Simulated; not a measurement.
# HoClO4Bi2, r2SCAN: a self-consistent calculation at fixed positions

Program: an electronic-structure code (development build), plane waves with its own PAW datasets. The cell is strained, with displaced atoms. It was generated, and needn't be a real material.

## Input

Lengths are in Å, energies in eV and positions fractional. Keys for the starting density, mixing and convergence are left out.

```yaml
crystal:
  lattice:
    - [3.706337, -0.019249, -0.017113]
    - [-0.019249, 3.81835, -0.028321]
    - [-0.039501, -0.06537, 8.544174]
  atoms:
    - { symbol: Ho, position: [0.003283, 0.991688, 0.003767] }
    - { symbol: Cl, position: [0.978626, 0.033346, 0.513259] }
    - { symbol: O, position: [0.541708, 0.021414, 0.851893] }
    - { symbol: O, position: [0.015899, 0.487136, 0.836137] }
    - { symbol: O, position: [0.588878, 0.005809, 0.15096] }
    - { symbol: O, position: [0.973917, 0.471424, 0.156933] }
    - { symbol: Bi, position: [0.461839, 0.540524, 0.717484] }
    - { symbol: Bi, position: [0.537927, 0.497976, 0.286962] }
kpoints:
  mp_grid: { grid: [5, 5, 2], shift: [0.5, 0.0, 0.0] }
magnetization:
  spin_polarized: false
scf:
  occupations: { method: fermi_dirac }
  lower_state_search: standard
hamiltonian:
  pseudopotentials: { kind: paw }
  xc: r2scan
basis:
  ecutwfc: 500
```

## Result

- Free energy: -39512.4113 eV per cell, -4939.0514 eV per atom (its zero depends on the PAW datasets)
- Energy extrapolated to zero smearing: -39512.2407 eV per cell
- Valence electrons: 82
- k-points at the start of the run: 26
- Spin: not polarised

Electrons near each atom are the smooth valence density's integral over a sphere (radii in Å: Ho 1.40, Cl 1.28, O 0.95, Bi 1.40). The spheres may overlap, only waves up to 11 Å⁻¹ are summed, and the values aren't ionic charges.

| Atom | Electrons |
|---|---|
| Ho 1 | 19.26 |
| Cl 2 | 6.26 |
| O 3 | 5.78 |
| O 4 | 5.83 |
| O 5 | 5.82 |
| O 6 | 5.84 |
| Bi 7 | 12.96 |
| Bi 8 | 12.90 |

Long-wave Fourier components of the smooth valence density, as the integral over the cell of the density times exp(-iG·r), in electrons:

| h k l | d, Å | Re | Im |
|---|---|---|---|
| 0 0 1 | 8.543 | 20.3 | 0.27 |
| 0 0 2 | 4.272 | -5.30 | -1.23 |
| 0 1 0 | 3.818 | 1.17 | -0.03 |
| 1 0 0 | 3.706 | 2.30 | 4.57 |
| 0 1 -1 | 3.506 | 17.6 | 0.07 |
| 0 1 1 | 3.466 | 13.0 | -0.02 |
| 1 0 -1 | 3.412 | 8.26 | 1.86 |
| 1 0 1 | 3.388 | 20.4 | 1.19 |
| 0 1 -2 | 2.868 | 29.9 | 0.55 |
| 0 0 3 | 2.848 | 1.92 | -0.83 |
| 0 1 2 | 2.825 | 30.9 | -2.35 |
| 1 0 -2 | 2.812 | 26.7 | 1.17 |
| 1 0 2 | 2.787 | 28.1 | -3.07 |
| 1 -1 0 | 2.673 | 11.8 | 5.15 |

This state isn't known to be the ground state. Spin polarisation was switched off, and a magnetic state may lie much lower.
